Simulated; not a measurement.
# Hg2Cl8PdK2, r2SCAN: a self-consistent calculation at fixed positions

Program: an electronic-structure code (development build), plane waves with its own PAW datasets. The cell is a known structure type with other elements put in, then strained and with its atoms displaced. It was generated, and needn't be a real material.

## Input

Lengths are in Å, energies in eV and positions fractional. Keys for the starting density, mixing and convergence are left out.

```yaml
crystal:
  lattice:
    - [5.752718, 3.407679, 0.026199]
    - [5.78352, -3.459393, 0.019883]
    - [3.345633, -0.023726, -9.290667]
  atoms:
    - { symbol: Hg, position: [0.120663, 0.121418, 0.611142] }
    - { symbol: Hg, position: [0.893806, 0.888282, 0.415258] }
    - { symbol: Cl, position: [0.92988, 0.8938, 0.688178] }
    - { symbol: Cl, position: [0.030283, 0.090937, 0.324449] }
    - { symbol: Cl, position: [0.919259, 0.358285, 0.84751] }
    - { symbol: Cl, position: [0.608983, 0.10367, 0.125891] }
    - { symbol: Cl, position: [0.116334, 0.604919, 0.110343] }
    - { symbol: Cl, position: [0.3982, 0.871571, 0.858876] }
    - { symbol: Pd, position: [0.020689, 0.993287, 0.005701] }
    - { symbol: K, position: [0.377573, 0.365848, 0.857198] }
    - { symbol: K, position: [0.631117, 0.613673, 0.16454] }
    - { symbol: Cl, position: [0.333713, 0.359145, 0.494614] }
    - { symbol: Cl, position: [0.634291, 0.659672, 0.491008] }
kpoints:
  mp_grid: { grid: [3, 3, 2], shift: [0.5, 0.5, 0.0] }
magnetization:
  spin_polarized: false
scf:
  occupations: { method: fermi_dirac }
  lower_state_search: "off"
hamiltonian:
  pseudopotentials: { kind: paw }
  xc: r2scan
basis:
  ecutwfc: 500
```

## Result

- Free energy: -46407.1095 eV per cell, -3569.7777 eV per atom (its zero depends on the PAW datasets)
- Energy extrapolated to zero smearing: -46407.1092 eV per cell
- Valence electrons: 132
- k-points at the start of the run: 10
- Spin: not polarised

Electrons near each atom are the smooth valence density's integral over a sphere (radii in Å: Hg 1.40, Cl 1.28, Pd 1.40, K 1.40). The spheres may overlap, only waves up to 11 Å⁻¹ are summed, and the values aren't ionic charges.

| Atom | Electrons |
|---|---|
| Hg 1 | 18.51 |
| Hg 2 | 19.06 |
| Cl 3 | 6.27 |
| Cl 4 | 6.98 |
| Cl 5 | 6.21 |
| Cl 6 | 6.18 |
| Cl 7 | 6.23 |
| Cl 8 | 6.19 |
| Pd 9 | 17.16 |
| K 10 | 7.81 |
| K 11 | 7.79 |
| Cl 12 | 6.16 |
| Cl 13 | 6.13 |

Long-wave Fourier components of the smooth valence density, as its integral over the cell times exp(-iG·r), in electrons:

| h k l | d, Å | Re | Im |
|---|---|---|---|
| 0 0 1 | 9.304 | -5.14 | 2.52 |
| 0 1 0 | 5.826 | 34.0 | -0.21 |
| 1 0 0 | 5.785 | 35.7 | -3.11 |
| 1 1 1 | 5.576 | 25.8 | -3.43 |
| 1 1 0 | 5.435 | 18.5 | -0.72 |
| 0 1 1 | 5.397 | 7.87 | 0.86 |
| 1 0 1 | 5.355 | 9.66 | -1.39 |
| 0 0 2 | 4.652 | 22.3 | -1.00 |
| 0 1 -1 | 4.579 | -22.0 | -2.18 |
| 1 0 -1 | 4.564 | -25.7 | -4.72 |
| 1 1 2 | 4.321 | -5.84 | 9.48 |
| 1 1 -1 | 4.129 | -5.05 | 2.27 |
| 0 1 2 | 4.006 | 6.83 | 2.30 |
| 1 0 2 | 3.986 | 5.24 | -4.06 |

This state isn't known to be the ground state.
